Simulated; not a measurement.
# Al4O8H4, a composed functional: a self-consistent calculation at fixed positions

Program: an electronic-structure code (development build), plane waves with its own PAW datasets. The cell matches entry 9010885 of the Crystallography Open Database, at 0.986 times its volume per atom.

## Input

Lengths are in Å, energies in eV and positions fractional. Keys for the starting density, mixing and convergence are left out.

```yaml
crystal:
  lattice:
    - [4.307741, 0.0, 0.0]
    - [0.0, 9.292299, 0.0]
    - [0.0, 0.0, 2.804809]
  atoms:
    - { symbol: Al, position: [0.0452, 0.8568, 0.25] }
    - { symbol: Al, position: [0.9548, 0.1432, 0.75] }
    - { symbol: Al, position: [0.5452, 0.6432, 0.75] }
    - { symbol: Al, position: [0.4548, 0.3568, 0.25] }
    - { symbol: O, position: [0.708, 0.198, 0.25] }
    - { symbol: O, position: [0.292, 0.802, 0.75] }
    - { symbol: O, position: [0.208, 0.302, 0.75] }
    - { symbol: O, position: [0.792, 0.698, 0.25] }
    - { symbol: O, position: [0.2008, 0.054, 0.25] }
    - { symbol: O, position: [0.7992, 0.946, 0.75] }
    - { symbol: O, position: [0.7008, 0.446, 0.75] }
    - { symbol: O, position: [0.2992, 0.554, 0.25] }
    - { symbol: H, position: [0.38, 0.11, 0.25] }
    - { symbol: H, position: [0.62, 0.89, 0.75] }
    - { symbol: H, position: [0.88, 0.39, 0.75] }
    - { symbol: H, position: [0.12, 0.61, 0.25] }
kpoints:
  mp_grid: { grid: [4, 2, 6], shift: [0.5, 0.0, 0.5] }
magnetization:
  spin_polarized: false
scf:
  occupations: { method: fermi_dirac }
  lower_state_search: "off"
hamiltonian:
  pseudopotentials: { kind: paw }
  xc: { exchange: rpw86, correlation: lyp }
basis:
  ecutwfc: 420
```

## Result

- Free energy: -6867.4873 eV per cell, -429.2180 eV per atom (its zero depends on the PAW datasets)
- Energy extrapolated to zero smearing: -6867.4873 eV per cell
- Valence electrons: 64
- k-points at the start of the run: 12
- Spin: not polarised

Electrons near each atom are the smooth valence density's integral over a sphere (radii in Å: Al 1.40, O 0.95, H 0.66). The spheres may overlap, only waves up to 11 Å⁻¹ are summed, and the values aren't ionic charges.

| Atom | Electrons |
|---|---|
| Al 1 | 4.12 |
| Al 2 | 4.12 |
| Al 3 | 4.12 |
| Al 4 | 4.12 |
| O 5 | 5.96 |
| O 6 | 5.96 |
| O 7 | 5.96 |
| O 8 | 5.96 |
| O 9 | 6.09 |
| O 10 | 6.09 |
| O 11 | 6.09 |
| O 12 | 6.09 |
| H 13 | 1.19 |
| H 14 | 1.19 |
| H 15 | 1.19 |
| H 16 | 1.19 |

Long-wave Fourier components of the smooth valence density, as its integral over the cell times exp(-iG·r), in electrons:

| h k l | d, Å | Re | Im |
|---|---|---|---|
| 0 2 0 | 4.646 | -1.24 | 0.00 |
| 1 1 0 | 3.908 | 5.07 | 0.00 |
| 1 -1 0 | 3.908 | 5.07 | 0.00 |
| 1 2 0 | 3.159 | -0.91 | 0.00 |
| 1 -2 0 | 3.159 | 0.91 | 0.00 |
| 1 3 0 | 2.515 | 5.93 | 0.00 |
| 1 -3 0 | 2.515 | 5.93 | 0.00 |
| 0 2 1 | 2.401 | -20.3 | 0.00 |
| 0 2 -1 | 2.401 | 20.3 | 0.00 |
| 1 0 1 | 2.350 | -0.88 | 0.00 |
| 1 0 -1 | 2.350 | 0.88 | 0.00 |
| 0 4 0 | 2.323 | 5.26 | 0.00 |
| 1 1 1 | 2.279 | 2.99 | 0.00 |
| 1 1 -1 | 2.279 | -2.99 | 0.00 |

This state isn't known to be the ground state.
